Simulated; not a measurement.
# Sr3Li4Be6Ge2, r2SCAN: a self-consistent calculation at fixed positions

Program: an electronic-structure code (development build), plane waves with its own PAW datasets. The cell is a known structure type with other elements put in, at an estimated volume. It was generated, and needn't be a real material.

## Input

Lengths are in Å, energies in eV and positions fractional. Keys for the starting density, mixing and convergence are left out.

```yaml
crystal:
  lattice:
    - [3.067913, 5.007156, 0.0]
    - [3.067913, -5.007156, 0.0]
    - [0.140819, 0.0, -6.307344]
  atoms:
    - { symbol: Sr, position: [0.0, 0.0, 0.0] }
    - { symbol: Li, position: [0.542, 0.183, 0.8853] }
    - { symbol: Li, position: [0.817, 0.458, 0.1147] }
    - { symbol: Li, position: [0.458, 0.817, 0.1147] }
    - { symbol: Li, position: [0.183, 0.542, 0.8853] }
    - { symbol: Sr, position: [0.1898, 0.8102, 0.5] }
    - { symbol: Sr, position: [0.8102, 0.1898, 0.5] }
    - { symbol: Be, position: [0.5499, 0.8609, 0.8007] }
    - { symbol: Be, position: [0.1391, 0.4501, 0.1993] }
    - { symbol: Be, position: [0.4501, 0.1391, 0.1993] }
    - { symbol: Be, position: [0.8609, 0.5499, 0.8007] }
    - { symbol: Be, position: [0.3009, 0.3009, 0.6303] }
    - { symbol: Be, position: [0.6991, 0.6991, 0.3697] }
    - { symbol: Ge, position: [0.6122, 0.6122, 0.6787] }
    - { symbol: Ge, position: [0.3878, 0.3878, 0.3213] }
kpoints:
  mp_grid: { grid: [4, 4, 3], shift: [0.5, 0.5, 0.0] }
magnetization:
  spin_polarized: false
scf:
  occupations: { method: gaussian, width: 0.0224 }
  lower_state_search: "off"
hamiltonian:
  pseudopotentials: { kind: paw }
  xc: r2scan
basis:
  ecutwfc: 500
```

## Result

- Free energy: -20633.0648 eV per cell, -1375.5377 eV per atom (its zero depends on the PAW datasets)
- Energy extrapolated to zero smearing: -20633.0632 eV per cell
- Valence electrons: 82
- k-points at the start of the run: 16
- Spin: not polarised

Electrons near each atom are the smooth valence density's integral over a sphere (radii in Å: Sr 1.40, Li 1.40, Be 1.31, Ge 1.40). The spheres may overlap, only waves up to 11 Å⁻¹ are summed, and the values aren't ionic charges.

| Atom | Electrons |
|---|---|
| Sr 1 | 8.32 |
| Li 2 | 3.47 |
| Li 3 | 3.47 |
| Li 4 | 3.47 |
| Li 5 | 3.47 |
| Sr 6 | 8.37 |
| Sr 7 | 8.37 |
| Be 8 | 2.57 |
| Be 9 | 2.57 |
| Be 10 | 2.57 |
| Be 11 | 2.57 |
| Be 12 | 2.56 |
| Be 13 | 2.56 |
| Ge 14 | 14.06 |
| Ge 15 | 14.06 |

Long-wave Fourier components of the smooth valence density, as its integral over the cell times exp(-iG·r), in electrons:

| h k l | d, Å | Re | Im |
|---|---|---|---|
| 0 0 1 | 6.307 | -11.3 | 0.00 |
| 0 1 0 | 5.231 | -10.1 | 0.00 |
| 1 0 0 | 5.231 | -10.1 | 0.00 |
| 1 -1 0 | 5.007 | 15.1 | 0.00 |
| 0 1 1 | 4.065 | -4.47 | 0.00 |
| 1 0 1 | 4.065 | -4.47 | 0.00 |
| 0 1 -1 | 3.989 | 19.2 | 0.00 |
| 1 0 -1 | 3.989 | 19.2 | 0.00 |
| 1 -1 1 | 3.922 | -0.94 | 0.00 |
| 1 -1 -1 | 3.922 | -0.94 | 0.00 |
| 0 0 2 | 3.154 | 0.54 | 0.00 |
| 1 1 0 | 3.067 | 12.8 | 0.00 |
| 1 -2 0 | 2.932 | -13.5 | 0.00 |
| 2 -1 0 | 2.932 | -13.5 | 0.00 |

This state isn't known to be the ground state.
